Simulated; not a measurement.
# Se2Li2Tb2, r2SCAN +U: a self-consistent calculation at fixed positions

Program: an electronic-structure code (development build), plane waves with its own PAW datasets. The cell is a known structure type with other elements put in, at an estimated volume. It was generated, and needn't be a real material.

## Input

Lengths are in Å, energies in eV and positions fractional. Keys for the starting density, mixing and convergence are left out.

```yaml
crystal:
  lattice:
    - [4.24096239, 0.0, 0.0]
    - [0.0, 4.24096239, 0.0]
    - [0.0, 0.0, 7.05447988]
  atoms:
    - { symbol: Se, position: [0.25, 0.25, 0.723] }
    - { symbol: Se, position: [0.75, 0.75, 0.277] }
    - { symbol: Li, position: [0.25, 0.25, 0.151] }
    - { symbol: Li, position: [0.75, 0.75, 0.849] }
    - { symbol: Tb, position: [0.75, 0.25, 0.5], spin: 6.0 }
    - { symbol: Tb, position: [0.25, 0.75, 0.5], spin: 6.0 }
kpoints:
  mp_grid: { grid: [4, 4, 3], shift: [0.5, 0.5, 0.5] }
magnetization:
  spin_polarized: true
scf:
  occupations: { method: fermi_dirac }
hamiltonian:
  pseudopotentials: { kind: paw }
  xc: r2scan
  hubbard:
    projectors: all-electron-ortho-atomic
    sites: [{ species: Tb, l: f, u_eff: 5.15 }]
basis:
  ecutwfc: 500
```

## Result

- Free energy: -31283.9076 eV per cell, -5213.9846 eV per atom (its zero depends on the PAW datasets)
- Energy extrapolated to zero smearing: -31283.8745 eV per cell
- Valence electrons: 76
- k-points at the start of the run: 6
- Spin: collinear
- Total spin moment of the cell: about 13.5 μB

Electrons near each atom are the smooth valence density's integral over a sphere (radii in Å: Se 1.40, Li 1.40, Tb 1.40). The spheres may overlap, only waves up to 11 Å⁻¹ are summed, and the values aren't ionic charges. The spin moments are the program's own, from other spheres that don't overlap.

| Atom | Electrons | Spin moment, μB |
|---|---|---|
| Se 1 | 15.42 | -0.02 |
| Se 2 | 15.42 | -0.02 |
| Li 3 | 2.47 | 0.01 |
| Li 4 | 2.47 | 0.01 |
| Tb 5 | 17.28 | 6.32 |
| Tb 6 | 17.28 | 6.32 |

Long-wave Fourier components of the smooth valence density, as its integral over the cell times exp(-iG·r), in electrons:

| h k l | d, Å | Re | Im |
|---|---|---|---|
| 0 0 1 | 7.054 | -36.2 | 0.00 |
| 0 1 1 | 3.635 | 20.7 | 0.00 |
| 0 1 -1 | 3.635 | -20.7 | 0.00 |
| 1 0 1 | 3.635 | 20.7 | 0.00 |
| 1 0 -1 | 3.635 | -20.7 | 0.00 |
| 0 0 2 | 3.527 | 1.91 | 0.00 |
| 1 1 0 | 2.999 | -2.68 | 0.00 |
| 1 -1 0 | 2.999 | 2.68 | 0.00 |
| 1 1 1 | 2.760 | -20.0 | 0.00 |
| 1 1 -1 | 2.760 | -20.0 | 0.00 |
| 1 -1 1 | 2.760 | 20.0 | 0.00 |
| 1 -1 -1 | 2.760 | 20.0 | 0.00 |
| 0 1 2 | 2.712 | -9.86 | 0.00 |
| 0 1 -2 | 2.712 | 9.86 | 0.00 |

This state isn't known to be the ground state. An open f shell has many self-consistent states, and a run often ends in a higher one.
